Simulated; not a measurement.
# O4Na2Mn2, r2SCAN: a self-consistent calculation at fixed positions

Program: an electronic-structure code (development build), plane waves with its own PAW datasets. The cell matches entry 1527537 of the Crystallography Open Database, at 0.972 times its volume per atom.

## Input

Lengths are in Å, energies in eV and positions fractional. Keys for the starting density, mixing and convergence are left out.

```yaml
crystal:
  lattice:
    - [2.83205395, 0.0, 0.0]
    - [0.0, 6.27826441, 0.0]
    - [0.0, 0.0, 4.73990142]
  atoms:
    - { symbol: O, position: [0.25, 0.172, 0.75] }
    - { symbol: O, position: [0.75, 0.828, 0.25] }
    - { symbol: Na, position: [0.25, 0.133, 0.25] }
    - { symbol: Na, position: [0.75, 0.867, 0.75] }
    - { symbol: O, position: [0.25, 0.582, 0.75] }
    - { symbol: O, position: [0.75, 0.418, 0.25] }
    - { symbol: Mn, position: [0.25, 0.6265, 0.25] }
    - { symbol: Mn, position: [0.75, 0.3735, 0.75] }
kpoints:
  mp_grid: { grid: [6, 3, 4], shift: [0.5, 0.0, 0.5] }
magnetization:
  spin_polarized: false
scf:
  occupations: { method: methfessel_paxton, width: 0.0852 }
  lower_state_search: "off"
hamiltonian:
  pseudopotentials: { kind: paw }
  xc: r2scan
basis:
  ecutwfc: 500
```

## Result

- Free energy: -13060.0272 eV per cell, -1632.5034 eV per atom (its zero depends on the PAW datasets)
- Energy extrapolated to zero smearing: -13060.0285 eV per cell
- Valence electrons: 72
- k-points at the start of the run: 12
- Spin: not polarised

Electrons near each atom are the smooth valence density's integral over a sphere (radii in Å: O 0.95, Na 1.40, Mn 1.40). The spheres may overlap, only waves up to 11 Å⁻¹ are summed, and the values aren't ionic charges.

| Atom | Electrons |
|---|---|
| O 1 | 5.73 |
| O 2 | 5.73 |
| Na 3 | 8.55 |
| Na 4 | 8.55 |
| O 5 | 5.72 |
| O 6 | 5.72 |
| Mn 7 | 15.24 |
| Mn 8 | 15.24 |

Long-wave Fourier components of the smooth valence density, as its integral over the cell times exp(-iG·r), in electrons:

| h k l | d, Å | Re | Im |
|---|---|---|---|
| 0 1 0 | 6.278 | -12.4 | 0.00 |
| 0 1 1 | 3.783 | 9.73 | 0.00 |
| 0 1 -1 | 3.783 | -9.73 | 0.00 |
| 0 2 0 | 3.139 | -2.25 | 0.00 |
| 0 2 1 | 2.617 | -17.5 | 0.00 |
| 0 2 -1 | 2.617 | 17.5 | 0.00 |
| 1 1 0 | 2.582 | 0.84 | 0.00 |
| 1 -1 0 | 2.582 | -0.84 | 0.00 |
| 1 0 1 | 2.431 | -14.7 | 0.00 |
| 1 0 -1 | 2.431 | 14.7 | 0.00 |
| 0 0 2 | 2.370 | -44.3 | 0.00 |
| 1 1 1 | 2.267 | 1.25 | 0.00 |
| 1 1 -1 | 2.267 | -1.25 | 0.00 |
| 1 -1 1 | 2.267 | 1.25 | 0.00 |

This state isn't known to be the ground state.
